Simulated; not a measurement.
# La3Sn7Co2, PBE: a self-consistent calculation at fixed positions

Program: an electronic-structure code (development build), plane waves with its own PAW datasets. The cell is strained, with displaced atoms. It was generated, and needn't be a real material.

## Input

Lengths are in Å, energies in eV and positions fractional. Keys for the starting density, mixing and convergence are left out.

```yaml
crystal:
  lattice:
    - [4.572704, -0.090925, -0.024751]
    - [2.55972, -13.77029, -0.279773]
    - [0.024805, -0.089132, -4.529286]
  atoms:
    - { symbol: La, position: [0.157663, 0.623039, 0.014262] }
    - { symbol: La, position: [0.777165, 0.386939, 0.95054] }
    - { symbol: Sn, position: [0.111987, 0.807914, 0.526104] }
    - { symbol: Sn, position: [0.912465, 0.199839, 0.482983] }
    - { symbol: La, position: [0.475395, 0.993207, 0.506728] }
    - { symbol: Sn, position: [0.004333, 0.004921, 0.924134] }
    - { symbol: Sn, position: [0.240966, 0.443397, 0.478231] }
    - { symbol: Sn, position: [0.761495, 0.568673, 0.479024] }
    - { symbol: Sn, position: [0.451535, 0.196664, 0.016822] }
    - { symbol: Sn, position: [0.585881, 0.837234, 0.96049] }
    - { symbol: Co, position: [0.356252, 0.273458, 0.497828] }
    - { symbol: Co, position: [0.675584, 0.749524, 0.492565] }
kpoints:
  mp_grid: { grid: [4, 2, 4], shift: [0.0, 0.5, 0.0] }
magnetization:
  spin_polarized: false
scf:
  occupations: { method: fermi_dirac }
  lower_state_search: "off"
hamiltonian:
  pseudopotentials: { kind: paw }
  xc: pbe
basis:
  ecutwfc: 420
```

## Result

- Free energy: -71176.0825 eV per cell, -5931.3402 eV per atom (its zero depends on the PAW datasets)
- Energy extrapolated to zero smearing: -71175.9643 eV per cell
- Valence electrons: 165
- k-points at the start of the run: 16
- Spin: not polarised

Electrons near each atom are the smooth valence density's integral over a sphere (radii in Å: La 1.40, Sn 1.40, Co 1.39). The spheres may overlap, only waves up to 11 Å⁻¹ are summed, and the values aren't ionic charges.

| Atom | Electrons |
|---|---|
| La 1 | 8.26 |
| La 2 | 8.25 |
| Sn 3 | 12.45 |
| Sn 4 | 12.36 |
| La 5 | 8.38 |
| Sn 6 | 12.32 |
| Sn 7 | 12.61 |
| Sn 8 | 12.58 |
| Sn 9 | 12.36 |
| Sn 10 | 12.43 |
| Co 11 | 17.03 |
| Co 12 | 16.99 |

Long-wave Fourier components of the smooth valence density, as its integral over the cell times exp(-iG·r), in electrons:

| h k l | d, Å | Re | Im |
|---|---|---|---|
| 0 1 0 | 13.709 | 1.64 | 0.19 |
| 0 2 0 | 6.854 | -25.7 | 7.39 |
| 0 3 0 | 4.570 | -13.9 | 6.52 |
| 1 1 0 | 4.537 | -22.5 | 5.20 |
| 0 0 1 | 4.527 | -35.2 | 5.04 |
| 1 0 0 | 4.479 | -7.71 | 2.21 |
| 0 1 1 | 4.349 | 13.3 | 6.00 |
| 0 1 -1 | 4.249 | 20.2 | -9.71 |
| 1 2 0 | 4.153 | 26.9 | -11.0 |
| 1 -1 0 | 4.024 | 19.4 | -3.39 |
| 0 2 1 | 3.846 | 14.5 | 0.71 |
| 0 2 -1 | 3.712 | 27.2 | -5.88 |
| 1 3 0 | 3.581 | 13.1 | -10.4 |
| 1 -2 0 | 3.444 | 10.2 | 4.23 |

This state isn't known to be the ground state.
